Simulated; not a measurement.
# Tb2Mg2, PBE: a self-consistent calculation at fixed positions

Program: an electronic-structure code (development build), plane waves with its own PAW datasets. The cell matches entry 1522842 of the Crystallography Open Database, at 1.021 times its volume per atom.

## Input

Lengths are in Å, energies in eV and positions fractional. Keys for the starting density, mixing and convergence are left out.

```yaml
crystal:
  lattice:
    - [3.80421378, 3.80421378, 0.0]
    - [3.80421378, -3.80421378, 0.0]
    - [0.0, 0.0, 3.80421378]
  atoms:
    - { symbol: Tb, position: [0.0, 0.5, 0.5], spin: 6.0 }
    - { symbol: Tb, position: [0.5, 0.0, 0.5], spin: 6.0 }
    - { symbol: Mg, position: [0.0, 0.0, 0.0] }
    - { symbol: Mg, position: [0.5, 0.5, 0.0] }
kpoints:
  mp_grid: { grid: [4, 4, 5], shift: [0.0, 0.0, 0.5] }
magnetization:
  spin_polarized: true
scf:
  occupations: { method: fermi_dirac }
hamiltonian:
  pseudopotentials: { kind: paw }
  xc: pbe
basis:
  ecutwfc: 420
```

## Result

- Free energy: -23735.5359 eV per cell, -5933.8840 eV per atom (its zero depends on the PAW datasets)
- Energy extrapolated to zero smearing: -23735.3109 eV per cell
- Valence electrons: 58
- k-points at the start of the run: 42 (the crystal's symmetry wasn't imposed)
- Spin: collinear
- Total spin moment of the cell: about 12.5 μB

Electrons near each atom are the smooth valence density's integral over a sphere (radii in Å: Tb 1.40, Mg 1.40). The spheres may overlap, only waves up to 11 Å⁻¹ are summed, and the values aren't ionic charges. The spin moments are the program's own, from other spheres that don't overlap.

| Atom | Electrons | Spin moment, μB |
|---|---|---|
| Tb 1 | 16.73 | 5.95 |
| Tb 2 | 16.73 | 5.95 |
| Mg 3 | 8.96 | 0.04 |
| Mg 4 | 8.96 | 0.04 |

Long-wave Fourier components of the smooth valence density, as its integral over the cell times exp(-iG·r), in electrons:

| h k l | d, Å | Re | Im |
|---|---|---|---|
| 0 0 1 | 3.804 | -11.2 | 0.00 |
| 1 1 0 | 3.804 | -11.2 | 0.00 |
| 1 -1 0 | 3.804 | -11.2 | 0.00 |
| 0 2 0 | 2.690 | 34.5 | 0.00 |
| 1 1 1 | 2.690 | 34.5 | 0.00 |
| 1 1 -1 | 2.690 | 34.5 | 0.00 |
| 1 -1 1 | 2.690 | 34.5 | 0.00 |
| 1 -1 -1 | 2.690 | 34.5 | 0.00 |
| 2 0 0 | 2.690 | 34.5 | 0.00 |
| 0 2 1 | 2.196 | -5.30 | 0.00 |
| 0 2 -1 | 2.196 | -5.30 | 0.00 |
| 2 0 1 | 2.196 | -5.30 | 0.00 |
| 2 0 -1 | 2.196 | -5.30 | 0.00 |
| 0 0 2 | 1.902 | 25.5 | 0.00 |

This state isn't known to be the ground state. An open f shell has many self-consistent states, and a run often ends in a higher one.
